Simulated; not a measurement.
# NdAlO10Cu3PrBa2, PBE: a self-consistent calculation at fixed positions

Program: an electronic-structure code (development build), plane waves with its own PAW datasets. The cell is a stack of two films. It was generated, and needn't be a real material.

## Input

Lengths are in Å, energies in eV and positions fractional. Keys for the starting density, mixing and convergence are left out.

```yaml
crystal:
  lattice:
    - [3.875557, 0.003319, 0.000128]
    - [0.003319, 3.86891, 0.00144]
    - [0.000545, 0.00611, 16.405422]
  atoms:
    - { symbol: Nd, position: [0.845587, 0.734579, 0.165795] }
    - { symbol: Al, position: [0.339038, 0.229665, 0.058577] }
    - { symbol: O, position: [0.841104, 0.221021, 0.052135] }
    - { symbol: O, position: [0.337321, 0.747257, 0.051996] }
    - { symbol: O, position: [0.34328, 0.239562, 0.167706] }
    - { symbol: Cu, position: [0.513804, 0.119262, 0.568627] }
    - { symbol: Cu, position: [0.507686, 0.111422, 0.793594] }
    - { symbol: O, position: [0.027929, 0.114974, 0.303529] }
    - { symbol: Pr, position: [0.992645, 0.597801, 0.679073] }
    - { symbol: O, position: [0.511822, 0.610763, 0.583806] }
    - { symbol: O, position: [0.493057, 0.610331, 0.774123] }
    - { symbol: O, position: [0.51135, 0.108002, 0.425034] }
    - { symbol: O, position: [0.518695, 0.093099, 0.935778] }
    - { symbol: O, position: [0.008339, 0.112456, 0.575944] }
    - { symbol: O, position: [0.013846, 0.101339, 0.783028] }
    - { symbol: Ba, position: [0.008646, 0.63443, 0.44724] }
    - { symbol: Ba, position: [0.012687, 0.620618, 0.909673] }
    - { symbol: Cu, position: [0.520725, 0.103369, 0.302395] }
kpoints:
  mp_grid: { grid: [5, 5, 2], shift: [0.5, 0.0, 0.5] }
magnetization:
  spin_polarized: false
scf:
  occupations: { method: fermi_dirac }
  lower_state_search: "off"
hamiltonian:
  pseudopotentials: { kind: paw }
  xc: pbe
basis:
  ecutwfc: 420
```

## Result

- Free energy: -52260.7590 eV per cell, -2903.3755 eV per atom (its zero depends on the PAW datasets)
- Energy extrapolated to zero smearing: -52260.2154 eV per cell
- Valence electrons: 167
- k-points at the start of the run: 25
- Spin: not polarised

Electrons near each atom are the smooth valence density's integral over a sphere (radii in Å: Nd 1.40, Al 1.40, O 0.95, Cu 1.40, Pr 1.40, Ba 1.40). The spheres may overlap, only waves up to 11 Å⁻¹ are summed, and the values aren't ionic charges.

| Atom | Electrons |
|---|---|
| Nd 1 | 11.35 |
| Al 2 | 3.63 |
| O 3 | 5.68 |
| O 4 | 5.70 |
| O 5 | 5.65 |
| Cu 6 | 19.19 |
| Cu 7 | 19.15 |
| O 8 | 5.56 |
| Pr 9 | 10.33 |
| O 10 | 5.66 |
| O 11 | 5.65 |
| O 12 | 5.57 |
| O 13 | 5.54 |
| O 14 | 5.65 |
| O 15 | 5.65 |
| Ba 16 | 7.40 |
| Ba 17 | 7.44 |
| Cu 18 | 18.78 |

Long-wave Fourier components of the smooth valence density, as its integral over the cell times exp(-iG·r), in electrons:

| h k l | d, Å | Re | Im |
|---|---|---|---|
| 0 0 1 | 16.405 | -10.8 | 11.2 |
| 0 0 2 | 8.203 | -14.6 | -6.64 |
| 0 0 3 | 5.468 | -8.09 | 6.43 |
| 0 0 4 | 4.101 | 3.48 | -38.9 |
| 1 0 0 | 3.876 | -33.4 | 5.21 |
| 0 1 0 | 3.869 | 36.1 | -25.9 |
| 1 0 1 | 3.772 | 12.4 | -6.51 |
| 1 0 -1 | 3.772 | 8.34 | 4.39 |
| 0 1 1 | 3.766 | -9.40 | 4.45 |
| 0 1 -1 | 3.765 | -7.96 | 15.4 |
| 1 0 2 | 3.504 | 7.73 | -10.7 |
| 1 0 -2 | 3.504 | 4.04 | 7.64 |
| 0 1 2 | 3.500 | 0.79 | 20.5 |
| 0 1 -2 | 3.498 | -19.2 | -6.56 |

This state isn't known to be the ground state.
